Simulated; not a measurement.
# BrBa2As2, PBE: a self-consistent calculation at fixed positions

Program: an electronic-structure code (development build), plane waves with its own PAW datasets. The cell is a known structure type with other elements put in, at an estimated volume. It was generated, and needn't be a real material.

## Input

Lengths are in Å, energies in eV and positions fractional. Keys for the starting density, mixing and convergence are left out.

```yaml
crystal:
  lattice:
    - [2.256326, 3.908071, 0.0]
    - [-2.256326, 3.908071, 0.0]
    - [0.0, -2.60538, 9.425527]
  atoms:
    - { symbol: Br, position: [0.5, 0.5, 0.5] }
    - { symbol: Ba, position: [0.70939, 0.70939, 0.12817] }
    - { symbol: Ba, position: [0.29061, 0.29061, 0.87183] }
    - { symbol: As, position: [0.09377, 0.09377, 0.28131] }
    - { symbol: As, position: [0.90623, 0.90623, 0.71869] }
kpoints:
  mp_grid: { grid: [5, 5, 2], shift: [0.5, 0.5, 0.0] }
magnetization:
  spin_polarized: false
scf:
  occupations: { method: gaussian, width: 0.0233 }
  lower_state_search: "off"
hamiltonian:
  pseudopotentials: { kind: paw }
  xc: pbe
basis:
  ecutwfc: 420
```

## Result

- Free energy: -24393.9500 eV per cell, -4878.7900 eV per atom (its zero depends on the PAW datasets)
- Energy extrapolated to zero smearing: -24393.9487 eV per cell
- Valence electrons: 57
- k-points at the start of the run: 18
- Spin: not polarised

Electrons near each atom are the smooth valence density's integral over a sphere (radii in Å: Br 1.40, Ba 1.40, As 1.40). The spheres may overlap, only waves up to 11 Å⁻¹ are summed, and the values aren't ionic charges.

| Atom | Electrons |
|---|---|
| Br 1 | 5.82 |
| Ba 2 | 7.49 |
| Ba 3 | 7.49 |
| As 4 | 13.87 |
| As 5 | 13.87 |

Long-wave Fourier components of the smooth valence density, as its integral over the cell times exp(-iG·r), in electrons:

| h k l | d, Å | Re | Im |
|---|---|---|---|
| 0 0 1 | 9.425 | 0.02 | 0.00 |
| 0 0 2 | 4.713 | -18.9 | 0.00 |
| 0 1 0 | 3.871 | 12.8 | 0.00 |
| 1 1 -1 | 3.871 | 12.8 | 0.00 |
| 1 0 0 | 3.871 | 12.8 | 0.00 |
| 0 1 -1 | 3.767 | 4.46 | 0.00 |
| 1 1 0 | 3.767 | 4.44 | 0.00 |
| 1 0 -1 | 3.767 | 4.46 | 0.00 |
| 0 1 1 | 3.420 | -7.38 | 0.00 |
| 1 1 -2 | 3.420 | -7.36 | 0.00 |
| 1 0 1 | 3.420 | -7.38 | 0.00 |
| 1 1 1 | 3.215 | -31.1 | 0.00 |
| 0 1 -2 | 3.215 | -31.1 | 0.00 |
| 1 0 -2 | 3.215 | -31.1 | 0.00 |

This state isn't known to be the ground state.
